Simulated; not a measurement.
# As4F6N4, a composed functional: a self-consistent calculation at fixed positions

Program: an electronic-structure code (development build), plane waves with its own PAW datasets. The cell is a known structure type with other elements put in, at an estimated volume. It was generated, and needn't be a real material.

## Input

Lengths are in Å, energies in eV and positions fractional. Keys for the starting density, mixing and convergence are left out.

```yaml
crystal:
  lattice:
    - [0.0, 5.447945, 0.0]
    - [6.021979, 0.0, 0.0]
    - [-2.364245, 2.723972, -6.421713]
  atoms:
    - { symbol: As, position: [0.59527, 0.31286, 0.31855] }
    - { symbol: As, position: [0.91382, 0.18714, 0.68145] }
    - { symbol: As, position: [0.40473, 0.68714, 0.68145] }
    - { symbol: As, position: [0.08618, 0.81286, 0.31855] }
    - { symbol: F, position: [0.44814, 0.97005, 0.20542] }
    - { symbol: F, position: [0.65356, 0.52995, 0.79458] }
    - { symbol: F, position: [0.55186, 0.02995, 0.79458] }
    - { symbol: F, position: [0.34644, 0.47005, 0.20542] }
    - { symbol: F, position: [0.8935, 0.25, 0.0] }
    - { symbol: F, position: [0.1065, 0.75, 0.0] }
    - { symbol: "N", position: [0.24393, 0.35909, 0.59814] }
    - { symbol: "N", position: [0.84207, 0.14091, 0.40186] }
    - { symbol: "N", position: [0.75607, 0.64091, 0.40186] }
    - { symbol: "N", position: [0.15793, 0.85909, 0.59814] }
kpoints:
  mp_grid: { grid: [4, 3, 3], shift: [0.0, 0.0, 0.5] }
magnetization:
  spin_polarized: false
scf:
  occupations: { method: fermi_dirac }
  lower_state_search: "off"
hamiltonian:
  pseudopotentials: { kind: paw }
  xc:
    exchange: { pbe: { weight: 1.0, kappa: 0.98, mu: 0.1706 } }
    correlation: pbe
basis:
  ecutwfc: 420
```

## Result

- Free energy: -25666.3257 eV per cell, -1833.3090 eV per atom (its zero depends on the PAW datasets)
- Energy extrapolated to zero smearing: -25666.1903 eV per cell
- Valence electrons: 122
- k-points at the start of the run: 19
- Spin: not polarised

Electrons near each atom are the smooth valence density's integral over a sphere (radii in Å: As 1.40, F 0.96, N 1.02). The spheres may overlap, only waves up to 11 Å⁻¹ are summed, and the values aren't ionic charges.

| Atom | Electrons |
|---|---|
| As 1 | 13.79 |
| As 2 | 13.79 |
| As 3 | 13.79 |
| As 4 | 13.79 |
| F 5 | 6.60 |
| F 6 | 6.60 |
| F 7 | 6.60 |
| F 8 | 6.60 |
| F 9 | 6.59 |
| F 10 | 6.59 |
| N 11 | 4.53 |
| N 12 | 4.53 |
| N 13 | 4.53 |
| N 14 | 4.53 |

Long-wave Fourier components of the smooth valence density, as its integral over the cell times exp(-iG·r), in electrons:

| h k l | d, Å | Re | Im |
|---|---|---|---|
| 0 0 1 | 6.422 | -16.3 | 0.00 |
| 1 0 0 | 5.015 | -3.66 | 0.00 |
| 1 0 1 | 5.015 | -3.66 | 0.00 |
| 1 1 0 | 4.031 | 40.7 | 0.00 |
| 1 -1 1 | 4.031 | -40.7 | 0.00 |
| 1 1 1 | 3.523 | 14.3 | 0.00 |
| 1 -1 0 | 3.523 | -14.3 | 0.00 |
| 1 0 -1 | 3.366 | 4.51 | 0.00 |
| 1 0 2 | 3.366 | 4.51 | 0.00 |
| 1 1 -1 | 3.315 | -33.7 | 0.00 |
| 1 -1 2 | 3.315 | 33.7 | 0.00 |
| 0 0 2 | 3.211 | -29.4 | 0.00 |
| 0 2 -1 | 2.996 | -17.2 | 0.00 |
| 0 2 0 | 2.826 | -19.8 | 0.00 |

This state isn't known to be the ground state.
